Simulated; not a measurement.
# Cs2FeF6Na, PBE: a self-consistent calculation at fixed positions

Program: an electronic-structure code (development build), plane waves with its own PAW datasets. The cell is strained, with displaced atoms. It was generated, and needn't be a real material.

## Input

Lengths are in Å, energies in eV and positions fractional. Keys for the starting density, mixing and convergence are left out.

```yaml
crystal:
  lattice:
    - [0.118408, 4.487326, 4.278616]
    - [4.476817, -0.12892, 4.525944]
    - [4.482403, 4.740239, -0.134506]
  atoms:
    - { symbol: Cs, position: [0.263438, 0.268615, 0.225631] }
    - { symbol: Cs, position: [0.749175, 0.758224, 0.767281] }
    - { symbol: Fe, position: [0.991952, 0.017665, 0.996005] }
    - { symbol: F, position: [0.780143, 0.243137, 0.239291] }
    - { symbol: F, position: [0.241242, 0.778389, 0.238996] }
    - { symbol: F, position: [0.219927, 0.773659, 0.77476] }
    - { symbol: F, position: [0.80037, 0.224184, 0.753426] }
    - { symbol: F, position: [0.231576, 0.236966, 0.746188] }
    - { symbol: F, position: [0.788174, 0.776569, 0.220063] }
    - { symbol: Na, position: [0.497317, 0.503622, 0.488918] }
kpoints:
  mp_grid: { grid: [4, 4, 4], shift: [0.5, 0.0, 0.5] }
magnetization:
  spin_polarized: false
scf:
  occupations: { method: fermi_dirac }
  lower_state_search: "off"
hamiltonian:
  pseudopotentials: { kind: paw }
  xc: pbe
basis:
  ecutwfc: 420
```

## Result

- Free energy: -22165.3524 eV per cell, -2216.5352 eV per atom (its zero depends on the PAW datasets)
- Energy extrapolated to zero smearing: -22165.2181 eV per cell
- Valence electrons: 85
- k-points at the start of the run: 32
- Spin: not polarised

Electrons near each atom are the smooth valence density's integral over a sphere (radii in Å: Cs 1.40, Fe 1.40, F 0.96, Na 1.40). The spheres may overlap, only waves up to 11 Å⁻¹ are summed, and the values aren't ionic charges.

| Atom | Electrons |
|---|---|
| Cs 1 | 6.70 |
| Cs 2 | 6.70 |
| Fe 3 | 15.34 |
| F 4 | 6.65 |
| F 5 | 6.63 |
| F 6 | 6.64 |
| F 7 | 6.64 |
| F 8 | 6.65 |
| F 9 | 6.64 |
| Na 10 | 8.26 |

Long-wave Fourier components of the smooth valence density, as the integral over the cell of the density times exp(-iG·r), in electrons:

| h k l | d, Å | Re | Im |
|---|---|---|---|
| 0 0 1 | 5.356 | 10.8 | -0.13 |
| 0 1 0 | 5.354 | 10.7 | -1.44 |
| 1 1 1 | 5.163 | 9.24 | -1.09 |
| 1 0 0 | 4.982 | 12.5 | 0.07 |
| 1 0 1 | 4.664 | 23.1 | 3.22 |
| 1 1 0 | 4.457 | 23.4 | -0.70 |
| 0 1 1 | 4.418 | 23.1 | 2.08 |
| 0 1 -1 | 3.366 | 14.9 | -1.09 |
| 1 1 2 | 3.255 | 14.0 | 4.15 |
| 1 2 1 | 3.181 | 14.2 | -1.89 |
| 1 -1 0 | 3.162 | 14.6 | 2.93 |
| 1 0 -1 | 3.096 | 14.0 | -0.82 |
| 2 1 1 | 3.095 | 14.5 | 2.04 |
| 1 0 2 | 2.871 | 0.56 | 0.29 |

This state isn't known to be the ground state. Spin polarisation was switched off, and a magnetic state may lie much lower.
